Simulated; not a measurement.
# HgPt2O6, a composed functional: a self-consistent calculation at fixed positions

Program: an electronic-structure code (development build), plane waves with its own PAW datasets. The cell is a known structure type with other elements put in, at an estimated volume. It was generated, and needn't be a real material.

## Input

Lengths are in Å, energies in eV and positions fractional. Keys for the starting density, mixing and convergence are left out.

```yaml
crystal:
  lattice:
    - [4.617826, 0.0, 0.0]
    - [-2.308913, 3.999158, 0.0]
    - [0.0, 0.0, 4.746453]
  atoms:
    - { symbol: Hg, position: [0.0, 0.0, 0.0] }
    - { symbol: Pt, position: [0.3333, 0.6667, 0.5] }
    - { symbol: Pt, position: [0.6667, 0.3333, 0.5] }
    - { symbol: O, position: [0.38, 0.0, 0.2955] }
    - { symbol: O, position: [0.0, 0.38, 0.2955] }
    - { symbol: O, position: [0.62, 0.62, 0.2955] }
    - { symbol: O, position: [0.0, 0.62, 0.7045] }
    - { symbol: O, position: [0.62, 0.0, 0.7045] }
    - { symbol: O, position: [0.38, 0.38, 0.7045] }
kpoints:
  mp_grid: { grid: [3, 3, 2], shift: [0, 0, 0] }
magnetization:
  spin_polarized: false
scf:
  occupations: { method: fermi_dirac }
hamiltonian:
  pseudopotentials: { kind: paw }
  xc: { exchange: pbesol, correlation: pbesol, exx: { coeff: 0.45 } }
basis:
  ecutwfc: 420
```

## Result

The hybrid ran on the mesh above. Its free energy and density were then corrected to a 5×5×4 mesh, by adding the change that a PBEsol run showed between the two meshes.

- Free energy: -42007.3116 eV per cell, -4667.4791 eV per atom (its zero depends on the PAW datasets)
- Valence electrons: 92
- k-points at the start of the run: 8
- Spin: not polarised

Electrons near each atom are the smooth valence density's integral over a sphere (radii in Å: Hg 1.40, Pt 1.40, O 0.95). The spheres may overlap, only waves up to 11 Å⁻¹ are summed, and the values aren't ionic charges.

| Atom | Electrons |
|---|---|
| Hg 1 | 18.58 |
| Pt 2 | 20.77 |
| Pt 3 | 20.77 |
| O 4 | 6.19 |
| O 5 | 6.19 |
| O 6 | 6.18 |
| O 7 | 6.19 |
| O 8 | 6.19 |
| O 9 | 6.18 |

Long-wave Fourier components of the smooth valence density, as its integral over the cell times exp(-iG·r), in electrons:

| h k l | d, Å | Re | Im |
|---|---|---|---|
| 0 0 1 | 4.747 | -21.1 | 0.00 |
| 0 1 0 | 3.999 | -2.68 | 0.00 |
| 1 0 0 | 3.999 | -2.68 | 0.00 |
| 1 -1 0 | 3.999 | -2.69 | 0.00 |
| 0 1 1 | 3.058 | 24.5 | 0.00 |
| 0 1 -1 | 3.058 | 24.5 | 0.00 |
| 1 0 1 | 3.058 | 24.5 | 0.00 |
| 1 0 -1 | 3.058 | 24.5 | 0.00 |
| 1 -1 1 | 3.058 | 24.6 | 0.00 |
| 1 -1 -1 | 3.058 | 24.6 | 0.00 |
| 0 0 2 | 2.373 | 7.68 | 0.00 |
| 1 1 0 | 2.309 | 15.4 | 0.00 |
| 1 -2 0 | 2.309 | 15.4 | 0.00 |
| 2 -1 0 | 2.309 | 15.4 | 0.00 |

This state isn't known to be the ground state.
